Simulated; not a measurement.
# Mn2NbO3, HSE06: a self-consistent calculation at fixed positions

Program: an electronic-structure code (development build), plane waves with its own PAW datasets. The cell is a known structure type with other elements put in, then strained and with its atoms displaced. It was generated, and needn't be a real material.

## Input

Lengths are in Å, energies in eV and positions fractional. Keys for the starting density, mixing and convergence are left out.

```yaml
crystal:
  lattice:
    - [2.60878, 4.507311, 0.074396]
    - [-2.618914, 4.513162, 0.046527]
    - [0.01874, 0.046945, 3.592044]
  atoms:
    - { symbol: Mn, position: [0.342152, 0.318072, 0.436772], spin: 4.5 }
    - { symbol: Mn, position: [0.609258, 0.683324, 0.457406], spin: 4.5 }
    - { symbol: Nb, position: [0.006702, 0.946192, 0.989513], spin: 1.0 }
    - { symbol: O, position: [0.527321, 0.490431, 0.96423], spin: 0.0 }
    - { symbol: O, position: [0.471701, 0.015221, 0.014483], spin: 0.0 }
    - { symbol: O, position: [0.962479, 0.504386, 0.000824], spin: 0.0 }
kpoints:
  mp_grid: { grid: [2, 2, 3], shift: [0, 0, 0] }
magnetization:
  spin_polarized: true
scf:
  occupations: { method: fermi_dirac }
hamiltonian:
  pseudopotentials: { kind: paw }
  xc: hse06
basis:
  ecutwfc: 420
```

## Result

The hybrid ran on the mesh above. Its free energy and density were then corrected to a 4×4×5 mesh, by adding the change that a PBE run showed between the two meshes.

- Free energy: -14049.3034 eV per cell, -2341.5506 eV per atom (its zero depends on the PAW datasets)
- Valence electrons: 61
- k-points at the start of the run: 8
- Spin: collinear
- Total spin moment of the cell: about 7.9 μB

Electrons near each atom are the smooth valence density's integral over a sphere (radii in Å: Mn 1.40, Nb 1.40, O 0.95). The spheres may overlap, only waves up to 11 Å⁻¹ are summed, and the values aren't ionic charges. The spin moments are the program's own, from other spheres that don't overlap.

| Atom | Electrons | Spin moment, μB |
|---|---|---|
| Mn 1 | 13.88 | 4.04 |
| Mn 2 | 13.94 | 4.14 |
| Nb 3 | 10.68 | -1.22 |
| O 4 | 5.60 | 0.09 |
| O 5 | 5.62 | 0.08 |
| O 6 | 5.56 | 0.11 |

Long-wave Fourier components of the smooth valence density, as its integral over the cell times exp(-iG·r), in electrons:

| h k l | d, Å | Re | Im |
|---|---|---|---|
| 0 1 0 | 4.527 | -6.79 | 2.52 |
| 1 0 0 | 4.518 | -12.4 | -1.73 |
| 1 1 0 | 4.509 | -6.27 | -0.86 |
| 0 0 1 | 3.591 | 1.23 | -6.24 |
| 1 1 1 | 2.846 | 9.53 | 6.15 |
| 1 0 1 | 2.842 | 12.5 | 6.27 |
| 0 1 1 | 2.819 | 7.89 | 2.73 |
| 0 1 -1 | 2.808 | 10.2 | -0.65 |
| 1 0 -1 | 2.781 | 15.8 | -1.64 |
| 1 1 -1 | 2.773 | 7.98 | -2.91 |
| 1 -1 0 | 2.614 | 19.3 | -2.45 |
| 1 2 0 | 2.609 | 19.3 | 7.16 |
| 2 1 0 | 2.603 | 19.1 | 7.22 |
| 0 2 0 | 2.264 | 2.84 | 2.64 |

This state isn't known to be the ground state.
